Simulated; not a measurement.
# Tl6Tb2, RPBE: a self-consistent calculation at fixed positions

Program: an electronic-structure code (development build), plane waves with its own PAW datasets. The cell is strained, with displaced atoms. It was generated, and needn't be a real material.

## Input

Lengths are in Å, energies in eV and positions fractional. Keys for the starting density, mixing and convergence are left out.

```yaml
crystal:
  lattice:
    - [9.248852, 0.136489, 0.008825]
    - [0.068245, 4.616951, 0.004518]
    - [0.004413, 0.004518, 4.637361]
  atoms:
    - { symbol: Tl, position: [0.019678, 0.530198, 0.539514] }
    - { symbol: Tl, position: [0.50778, 0.546363, 0.558821] }
    - { symbol: Tl, position: [0.249578, 0.97495, 0.62576] }
    - { symbol: Tl, position: [0.721799, 0.988311, 0.531328] }
    - { symbol: Tl, position: [0.246625, 0.566824, 0.072784] }
    - { symbol: Tl, position: [0.809205, 0.490241, 0.947612] }
    - { symbol: Tb, position: [0.006022, 0.023624, 0.977896] }
    - { symbol: Tb, position: [0.499307, 0.062347, 0.999483] }
kpoints:
  mp_grid: { grid: [2, 4, 4], shift: [0.5, 0.0, 0.0] }
magnetization:
  spin_polarized: false
scf:
  occupations: { method: fermi_dirac }
  lower_state_search: "off"
hamiltonian:
  pseudopotentials: { kind: paw }
  xc: rpbe
basis:
  ecutwfc: 420
```

## Result

- Free energy: -88652.6582 eV per cell, -11081.5823 eV per atom (its zero depends on the PAW datasets)
- Energy extrapolated to zero smearing: -88651.8306 eV per cell
- Valence electrons: 116
- k-points at the start of the run: 16
- Spin: not polarised

Electrons near each atom are the smooth valence density's integral over a sphere (radii in Å: Tl 1.40, Tb 1.40). The spheres may overlap, only waves up to 11 Å⁻¹ are summed, and the values aren't ionic charges.

| Atom | Electrons |
|---|---|
| Tl 1 | 11.47 |
| Tl 2 | 11.42 |
| Tl 3 | 11.51 |
| Tl 4 | 11.41 |
| Tl 5 | 11.44 |
| Tl 6 | 11.48 |
| Tb 7 | 17.05 |
| Tb 8 | 16.94 |

Long-wave Fourier components of the smooth valence density, as the integral over the cell of the density times exp(-iG·r), in electrons:

| h k l | d, Å | Re | Im |
|---|---|---|---|
| 1 0 0 | 9.246 | 2.46 | -2.66 |
| 0 0 1 | 4.637 | 12.9 | 15.7 |
| 2 0 0 | 4.623 | 13.3 | -1.57 |
| 0 1 0 | 4.615 | 10.5 | 2.23 |
| 1 1 0 | 4.179 | 0.70 | 2.08 |
| 1 0 1 | 4.148 | 2.65 | -0.91 |
| 1 0 -1 | 4.142 | 6.29 | -4.00 |
| 1 -1 0 | 4.082 | -9.16 | -2.29 |
| 2 1 0 | 3.316 | 8.31 | -13.4 |
| 2 0 1 | 3.277 | 10.3 | 10.0 |
| 0 1 1 | 3.275 | 11.3 | -4.18 |
| 2 0 -1 | 3.271 | 11.1 | 7.65 |
| 0 1 -1 | 3.268 | 11.8 | -13.7 |
| 2 -1 0 | 3.219 | 5.99 | 1.63 |

This state isn't known to be the ground state. Spin polarisation was switched off, and a magnetic state may lie much lower.
